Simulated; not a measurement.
# Sb4Eu4Ag4, PBE: a self-consistent calculation at fixed positions

Program: an electronic-structure code (development build), plane waves with its own PAW datasets. The cell is strained, with displaced atoms. It was generated, and needn't be a real material.

## Input

Lengths are in Å, energies in eV and positions fractional. Keys for the starting density, mixing and convergence are left out.

```yaml
crystal:
  lattice:
    - [7.336413, 4.175974, 0.10562]
    - [-2.397048, 4.092104, -0.013679]
    - [0.103907, 0.032477, 8.432318]
  atoms:
    - { symbol: Sb, position: [0.17932, 0.480567, 0.228075] }
    - { symbol: Sb, position: [0.646652, 0.009476, 0.234248] }
    - { symbol: Sb, position: [0.332525, 0.022873, 0.750684] }
    - { symbol: Sb, position: [0.815008, 0.540043, 0.718907] }
    - { symbol: Eu, position: [0.973601, 0.021818, 0.006551] }
    - { symbol: Eu, position: [0.498782, 0.514867, 0.005032] }
    - { symbol: Eu, position: [0.012052, 0.000784, 0.48019] }
    - { symbol: Eu, position: [0.530575, 0.485553, 0.47219] }
    - { symbol: Ag, position: [0.173669, 0.49555, 0.748376] }
    - { symbol: Ag, position: [0.66731, 0.013241, 0.748431] }
    - { symbol: Ag, position: [0.352815, 0.974564, 0.24622] }
    - { symbol: Ag, position: [0.833619, 0.538455, 0.221782] }
kpoints:
  mp_grid: { grid: [2, 4, 2], shift: [0.5, 0.0, 0.5] }
magnetization:
  spin_polarized: false
scf:
  occupations: { method: fermi_dirac }
  lower_state_search: "off"
hamiltonian:
  pseudopotentials: { kind: paw }
  xc: pbe
basis:
  ecutwfc: 420
```

## Result

- Free energy: -91346.4172 eV per cell, -7612.2014 eV per atom (its zero depends on the PAW datasets)
- Energy extrapolated to zero smearing: -91344.5697 eV per cell
- Valence electrons: 204
- k-points at the start of the run: 8
- Spin: not polarised

Electrons near each atom are the smooth valence density's integral over a sphere (radii in Å: Sb 1.40, Eu 1.40, Ag 1.40). The spheres may overlap, only waves up to 11 Å⁻¹ are summed, and the values aren't ionic charges.

| Atom | Electrons |
|---|---|
| Sb 1 | 13.16 |
| Sb 2 | 13.30 |
| Sb 3 | 13.16 |
| Sb 4 | 13.19 |
| Eu 5 | 14.68 |
| Eu 6 | 14.70 |
| Eu 7 | 14.66 |
| Eu 8 | 14.71 |
| Ag 9 | 18.06 |
| Ag 10 | 18.14 |
| Ag 11 | 18.21 |
| Ag 12 | 18.09 |

Long-wave Fourier components of the smooth valence density, as its integral over the cell times exp(-iG·r), in electrons:

| h k l | d, Å | Re | Im |
|---|---|---|---|
| 1 0 0 | 8.439 | -6.23 | 4.28 |
| 0 0 1 | 8.430 | 4.22 | -5.51 |
| 1 0 1 | 6.040 | -0.34 | 2.67 |
| 1 0 -1 | 5.891 | -0.26 | -2.70 |
| 0 1 0 | 4.742 | 0.45 | 1.87 |
| 2 0 0 | 4.220 | -4.58 | -1.71 |
| 0 0 2 | 4.215 | -55.6 | -10.7 |
| 1 -1 0 | 4.156 | 0.40 | -0.68 |
| 0 1 -1 | 4.143 | -5.03 | 0.22 |
| 0 1 1 | 4.123 | 3.57 | 0.85 |
| 1 1 0 | 4.112 | -8.93 | 0.87 |
| 2 0 1 | 3.812 | 14.7 | -2.67 |
| 1 0 2 | 3.809 | 12.3 | -0.74 |
| 1 -1 1 | 3.753 | -12.8 | 10.1 |

This state isn't known to be the ground state.
